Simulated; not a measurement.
# RbO8AuSe, r2SCAN: a self-consistent calculation at fixed positions

Program: an electronic-structure code (development build), plane waves with its own PAW datasets. The cell is a crystal's, with a point defect. It was generated, and needn't be a real material.

## Input

Lengths are in Å, energies in eV and positions fractional. Keys for the starting density, mixing and convergence are left out.

```yaml
crystal:
  lattice:
    - [0.018744, 5.166695, 0.011365]
    - [5.319912, -2.564006, -0.044187]
    - [3.301018, -0.002583, -6.565882]
  atoms:
    - { symbol: Rb, position: [0.485766, 0.99819, 0.506116] }
    - { symbol: O, position: [0.680411, 0.354913, 0.084272] }
    - { symbol: O, position: [0.324426, 0.646492, 0.920992] }
    - { symbol: Au, position: [0.008419, 0.002033, 0.001924] }
    - { symbol: O, position: [0.356939, 0.225677, 0.797426] }
    - { symbol: O, position: [0.114238, 0.774752, 0.209769] }
    - { symbol: O, position: [0.637586, 0.76705, 0.212407] }
    - { symbol: O, position: [0.8303, 0.215029, 0.807564] }
    - { symbol: Se, position: [0.304006, 0.599099, 0.16166] }
    - { symbol: O, position: [0.860195, 0.714255, 0.670381] }
    - { symbol: O, position: [0.165895, 0.322776, 0.322514] }
kpoints:
  mp_grid: { grid: [4, 4, 3], shift: [0.0, 0.0, 0.5] }
magnetization:
  spin_polarized: false
scf:
  occupations: { method: fermi_dirac, width: 0.0144 }
  lower_state_search: "off"
hamiltonian:
  pseudopotentials: { kind: paw }
  xc: r2scan
basis:
  ecutwfc: 500
```

## Result

- Free energy: -26440.4615 eV per cell, -2403.6783 eV per atom (its zero depends on the PAW datasets)
- Energy extrapolated to zero smearing: -26440.4504 eV per cell
- Valence electrons: 92
- k-points at the start of the run: 26
- Spin: not polarised

Electrons near each atom are the smooth valence density's integral over a sphere (radii in Å: Rb 1.40, O 0.95, Au 1.40, Se 1.40). The spheres may overlap, only waves up to 11 Å⁻¹ are summed, and the values aren't ionic charges.

| Atom | Electrons |
|---|---|
| Rb 1 | 7.45 |
| O 2 | 5.16 |
| O 3 | 5.67 |
| Au 4 | 18.46 |
| O 5 | 5.38 |
| O 6 | 5.76 |
| O 7 | 5.78 |
| O 8 | 5.30 |
| Se 9 | 18.62 |
| O 10 | 5.12 |
| O 11 | 6.23 |

Long-wave Fourier components of the smooth valence density, as its integral over the cell times exp(-iG·r), in electrons:

| h k l | d, Å | Re | Im |
|---|---|---|---|
| 0 0 1 | 6.542 | 27.9 | -12.5 |
| 0 1 1 | 5.101 | 13.9 | 13.7 |
| 0 1 0 | 4.744 | 4.11 | 8.04 |
| 1 0 0 | 4.554 | 5.67 | -12.9 |
| 1 -1 0 | 4.521 | 7.00 | 10.6 |
| 1 0 1 | 4.182 | -1.34 | -3.58 |
| 1 -1 -1 | 4.176 | -1.67 | 4.53 |
| 0 1 2 | 3.554 | 35.4 | 3.68 |
| 1 0 -1 | 3.410 | 21.1 | -7.56 |
| 1 -1 1 | 3.386 | 21.1 | 7.23 |
| 0 0 2 | 3.271 | -3.90 | -9.44 |
| 0 1 -1 | 3.208 | -11.1 | -6.60 |
| 1 -1 -2 | 2.982 | 6.97 | -6.34 |
| 1 0 2 | 2.977 | 7.50 | 5.41 |

This state isn't known to be the ground state.
